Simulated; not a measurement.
# Rh2Te2, r2SCAN: a self-consistent calculation at fixed positions

Program: an electronic-structure code (development build), plane waves with its own PAW datasets. The cell is strained, with displaced atoms. It was generated, and needn't be a real material.

## Input

Lengths are in Å, energies in eV and positions fractional. Keys for the starting density, mixing and convergence are left out.

```yaml
crystal:
  lattice:
    - [1.963127, 3.389388, 0.034006]
    - [-2.018964, 3.421626, -0.049696]
    - [0.118735, -0.01285, 5.565383]
  atoms:
    - { symbol: Rh, position: [0.962904, 0.938914, 0.001413] }
    - { symbol: Rh, position: [0.071259, 0.923762, 0.51824] }
    - { symbol: Te, position: [0.334055, 0.389751, 0.233864] }
    - { symbol: Te, position: [0.694241, 0.71776, 0.717608] }
kpoints:
  mp_grid: { grid: [5, 5, 3], shift: [0.5, 0.5, 0.0] }
magnetization:
  spin_polarized: false
scf:
  occupations: { method: fermi_dirac }
  lower_state_search: "off"
hamiltonian:
  pseudopotentials: { kind: paw }
  xc: r2scan
basis:
  ecutwfc: 500
```

## Result

- Free energy: -26819.2021 eV per cell, -6704.8005 eV per atom (its zero depends on the PAW datasets)
- Energy extrapolated to zero smearing: -26819.1612 eV per cell
- Valence electrons: 66
- k-points at the start of the run: 38
- Spin: not polarised

Electrons near each atom are the smooth valence density's integral over a sphere (radii in Å: Rh 1.40, Te 1.40). The spheres may overlap, only waves up to 11 Å⁻¹ are summed, and the values aren't ionic charges.

| Atom | Electrons |
|---|---|
| Rh 1 | 16.78 |
| Rh 2 | 16.86 |
| Te 3 | 14.45 |
| Te 4 | 14.63 |

Long-wave Fourier components of the smooth valence density, as its integral over the cell times exp(-iG·r), in electrons:

| h k l | d, Å | Re | Im |
|---|---|---|---|
| 0 0 1 | 5.562 | -1.24 | 1.35 |
| 0 1 0 | 3.460 | 11.5 | 13.6 |
| 1 0 0 | 3.412 | 13.4 | -1.60 |
| 1 1 0 | 3.405 | 10.9 | 12.1 |
| 0 1 -1 | 2.990 | 15.6 | -9.64 |
| 1 0 1 | 2.954 | -14.9 | 7.07 |
| 1 1 -1 | 2.909 | -14.1 | 12.6 |
| 1 1 1 | 2.899 | 13.1 | 2.69 |
| 0 1 1 | 2.888 | -14.8 | 2.86 |
| 1 0 -1 | 2.865 | 16.4 | 1.93 |
| 0 0 2 | 2.781 | 3.35 | -7.74 |
| 0 1 -2 | 2.210 | 17.5 | 4.71 |
| 1 0 2 | 2.192 | 20.2 | -1.65 |
| 1 1 -2 | 2.158 | 19.5 | 0.86 |

This state isn't known to be the ground state.
